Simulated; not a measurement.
# Ge4Ho4Pt4, a composed functional: a self-consistent calculation at fixed positions

Program: an electronic-structure code (development build), plane waves with its own PAW datasets. The cell is a known structure type with other elements put in, at an estimated volume. It was generated, and needn't be a real material.

## Input

Lengths are in Å, energies in eV and positions fractional. Keys for the starting density, mixing and convergence are left out.

```yaml
crystal:
  lattice:
    - [6.879806, 0.0, 0.0]
    - [0.0, 4.07914, 0.0]
    - [0.0, 0.0, 7.885146]
  atoms:
    - { symbol: Ge, position: [0.7573, 0.25, 0.6223] }
    - { symbol: Ge, position: [0.7427, 0.75, 0.1223] }
    - { symbol: Ge, position: [0.2573, 0.25, 0.8777] }
    - { symbol: Ge, position: [0.2427, 0.75, 0.3777] }
    - { symbol: Ho, position: [0.0257, 0.25, 0.1779] }
    - { symbol: Ho, position: [0.4743, 0.75, 0.6779] }
    - { symbol: Ho, position: [0.5257, 0.25, 0.3221] }
    - { symbol: Ho, position: [0.9743, 0.75, 0.8221] }
    - { symbol: Pt, position: [0.1448, 0.25, 0.5631] }
    - { symbol: Pt, position: [0.3552, 0.75, 0.0631] }
    - { symbol: Pt, position: [0.6448, 0.25, 0.9369] }
    - { symbol: Pt, position: [0.8552, 0.75, 0.4369] }
kpoints:
  mp_grid: { grid: [3, 5, 3], shift: [0.0, 0.5, 0.0] }
magnetization:
  spin_polarized: false
scf:
  occupations: { method: cold, width: 0.246 }
  lower_state_search: "off"
hamiltonian:
  pseudopotentials: { kind: paw }
  xc: { exchange: { slater: 0.76, b88: 0.24 }, correlation: pbe }
basis:
  ecutwfc: 420
```

## Result

- Free energy: -110255.8730 eV per cell, -9187.9894 eV per atom (its zero depends on the PAW datasets)
- Energy extrapolated to zero smearing: -110255.6968 eV per cell
- Valence electrons: 212
- k-points at the start of the run: 12
- Spin: not polarised

Electrons near each atom are the smooth valence density's integral over a sphere (radii in Å: Ge 1.40, Ho 1.40, Pt 1.40). The spheres may overlap, only waves up to 11 Å⁻¹ are summed, and the values aren't ionic charges.

| Atom | Electrons |
|---|---|
| Ge 1 | 13.20 |
| Ge 2 | 13.20 |
| Ge 3 | 13.20 |
| Ge 4 | 13.20 |
| Ho 5 | 19.03 |
| Ho 6 | 19.03 |
| Ho 7 | 19.03 |
| Ho 8 | 19.03 |
| Pt 9 | 17.04 |
| Pt 10 | 17.04 |
| Pt 11 | 17.04 |
| Pt 12 | 17.04 |

Long-wave Fourier components of the smooth valence density, as its integral over the cell times exp(-iG·r), in electrons:

| h k l | d, Å | Re | Im |
|---|---|---|---|
| 1 0 1 | 5.184 | -5.05 | 0.00 |
| 1 0 -1 | 5.184 | -5.05 | 0.00 |
| 0 0 2 | 3.943 | -0.38 | 0.00 |
| 0 1 1 | 3.623 | -5.59 | 0.00 |
| 0 1 -1 | 3.623 | 5.59 | 0.00 |
| 2 0 0 | 3.440 | 2.70 | 0.00 |
| 1 0 2 | 3.421 | 6.67 | 0.00 |
| 1 0 -2 | 3.421 | -6.67 | 0.00 |
| 1 1 1 | 3.206 | 0.71 | 0.00 |
| 1 1 -1 | 3.206 | 0.71 | 0.00 |
| 1 -1 1 | 3.206 | -0.71 | 0.00 |
| 1 -1 -1 | 3.206 | -0.71 | 0.00 |
| 2 0 1 | 3.153 | -1.54 | 0.00 |
| 2 0 -1 | 3.153 | 1.54 | 0.00 |

This state isn't known to be the ground state.
